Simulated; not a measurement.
# Rh6P4Mg, a composed functional: a self-consistent calculation at fixed positions

Program: an electronic-structure code (development build), plane waves with its own PAW datasets. The cell is strained, with displaced atoms. It was generated, and needn't be a real material.

## Input

Lengths are in Å, energies in eV and positions fractional. Keys for the starting density, mixing and convergence are left out.

```yaml
crystal:
  lattice:
    - [3.575424, 6.210372, -0.017328]
    - [-3.548206, 6.194658, -0.019818]
    - [0.001247, -0.010737, 3.539914]
  atoms:
    - { symbol: Rh, position: [0.187623, 0.622529, 0.504219] }
    - { symbol: Rh, position: [0.606329, 0.197603, 0.488786] }
    - { symbol: Rh, position: [0.199351, 0.183867, 0.510415] }
    - { symbol: Rh, position: [0.53387, 0.932842, 0.991586] }
    - { symbol: Rh, position: [0.933852, 0.532526, 0.003852] }
    - { symbol: Rh, position: [0.536593, 0.528329, 0.997474] }
    - { symbol: P, position: [0.325523, 0.33574, 0.009944] }
    - { symbol: Mg, position: [0.003549, 0.998321, 0.010563] }
    - { symbol: P, position: [0.8117, 0.376938, 0.509244] }
    - { symbol: P, position: [0.370878, 0.81742, 0.496148] }
    - { symbol: P, position: [0.810183, 0.818222, 0.487998] }
kpoints:
  mp_grid: { grid: [3, 3, 5], shift: [0.0, 0.5, 0.5] }
magnetization:
  spin_polarized: false
scf:
  occupations: { method: fermi_dirac, width: 0.0987 }
  lower_state_search: "off"
hamiltonian:
  pseudopotentials: { kind: paw }
  xc: { exchange: { b88: 0.45, pbe: 0.55 }, correlation: lda }
basis:
  ecutwfc: 420
```

## Result

- Free energy: -43798.1472 eV per cell, -3981.6497 eV per atom (its zero depends on the PAW datasets)
- Energy extrapolated to zero smearing: -43798.0651 eV per cell
- Valence electrons: 132
- k-points at the start of the run: 23
- Spin: not polarised

Electrons near each atom are the smooth valence density's integral over a sphere (radii in Å: Rh 1.40, P 1.39, Mg 1.40). The spheres may overlap, only waves up to 11 Å⁻¹ are summed, and the values aren't ionic charges.

| Atom | Electrons |
|---|---|
| Rh 1 | 16.57 |
| Rh 2 | 16.57 |
| Rh 3 | 16.62 |
| Rh 4 | 16.54 |
| Rh 5 | 16.52 |
| Rh 6 | 16.50 |
| P 7 | 5.17 |
| Mg 8 | 8.87 |
| P 9 | 4.99 |
| P 10 | 5.09 |
| P 11 | 5.04 |

Long-wave Fourier components of the smooth valence density, as its integral over the cell times exp(-iG·r), in electrons:

| h k l | d, Å | Re | Im |
|---|---|---|---|
| 1 1 0 | 6.202 | -9.20 | 4.65 |
| 1 0 0 | 6.189 | -9.65 | -5.46 |
| 0 1 0 | 6.166 | -8.37 | -4.51 |
| 2 1 0 | 3.583 | -8.33 | -0.34 |
| 1 2 0 | 3.569 | -10.0 | -0.37 |
| 1 -1 0 | 3.562 | -8.99 | -3.61 |
| 0 0 1 | 3.540 | 2.78 | 0.04 |
| 2 2 0 | 3.101 | 15.7 | 20.1 |
| 2 0 0 | 3.095 | 16.4 | -20.7 |
| 0 2 0 | 3.083 | 15.7 | -19.4 |
| 1 1 -1 | 3.082 | -6.38 | -17.4 |
| 1 0 -1 | 3.076 | -5.58 | 19.5 |
| 0 1 -1 | 3.075 | -5.45 | 17.9 |
| 1 0 1 | 3.070 | -3.04 | 18.6 |

This state isn't known to be the ground state.
